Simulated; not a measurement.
# Cr3In3Ti3, LDA: a self-consistent calculation at fixed positions

Program: an electronic-structure code (development build), plane waves with its own PAW datasets. The cell is a known structure type with other elements put in, then strained and with its atoms displaced. It was generated, and needn't be a real material.

## Input

Lengths are in Å, energies in eV and positions fractional. Keys for the starting density, mixing and convergence are left out.

```yaml
crystal:
  lattice:
    - [6.96114, -0.100322, 0.066929]
    - [-3.567452, 5.943746, -0.060625]
    - [0.034403, -0.016121, 3.559831]
  atoms:
    - { symbol: Cr, position: [0.233277, 0.999112, 0.954681] }
    - { symbol: Cr, position: [0.763068, 0.787006, 0.999954] }
    - { symbol: Cr, position: [0.982085, 0.250374, 0.008914] }
    - { symbol: In, position: [0.263784, 0.633201, 0.970395] }
    - { symbol: In, position: [0.683676, 0.296408, 0.989738] }
    - { symbol: Ti, position: [0.589205, 0.027665, 0.494881] }
    - { symbol: Ti, position: [0.448067, 0.429732, 0.470503] }
    - { symbol: Ti, position: [0.971195, 0.643799, 0.520619] }
    - { symbol: In, position: [0.994273, 0.029145, 0.549368] }
kpoints:
  mp_grid: { grid: [3, 3, 5], shift: [0.0, 0.0, 0.5] }
magnetization:
  spin_polarized: false
scf:
  occupations: { method: fermi_dirac }
  lower_state_search: "off"
hamiltonian:
  pseudopotentials: { kind: paw }
  xc: lda
basis:
  ecutwfc: 420
```

## Result

- Free energy: -33684.5731 eV per cell, -3742.7303 eV per atom (its zero depends on the PAW datasets)
- Energy extrapolated to zero smearing: -33684.3656 eV per cell
- Valence electrons: 117
- k-points at the start of the run: 23
- Spin: not polarised

Electrons near each atom are the smooth valence density's integral over a sphere (radii in Å: Cr 1.40, In 1.40, Ti 1.40). The spheres may overlap, only waves up to 11 Å⁻¹ are summed, and the values aren't ionic charges.

| Atom | Electrons |
|---|---|
| Cr 1 | 13.56 |
| Cr 2 | 13.59 |
| Cr 3 | 14.01 |
| In 4 | 11.93 |
| In 5 | 12.26 |
| Ti 6 | 11.09 |
| Ti 7 | 10.71 |
| Ti 8 | 11.04 |
| In 9 | 12.50 |

Long-wave Fourier components of the smooth valence density, as its integral over the cell times exp(-iG·r), in electrons:

| h k l | d, Å | Re | Im |
|---|---|---|---|
| 1 -1 0 | 6.069 | 2.83 | -1.31 |
| 1 0 0 | 5.917 | 12.0 | 5.00 |
| 0 1 0 | 5.892 | 10.1 | -2.77 |
| 0 0 1 | 3.559 | 15.3 | 6.53 |
| 2 -1 0 | 3.479 | 3.96 | 5.91 |
| 1 -2 0 | 3.464 | -0.13 | -8.75 |
| 1 1 0 | 3.379 | 9.67 | 4.05 |
| 1 -1 1 | 3.099 | -3.16 | 5.09 |
| 1 0 1 | 3.066 | 9.24 | 2.00 |
| 0 1 -1 | 3.058 | 2.74 | -6.35 |
| 1 -1 -1 | 3.042 | -8.58 | 5.63 |
| 0 1 1 | 3.035 | -1.44 | 2.30 |
| 2 -2 0 | 3.034 | 6.32 | 1.14 |
| 1 0 -1 | 3.034 | 2.93 | -6.47 |

This state isn't known to be the ground state.
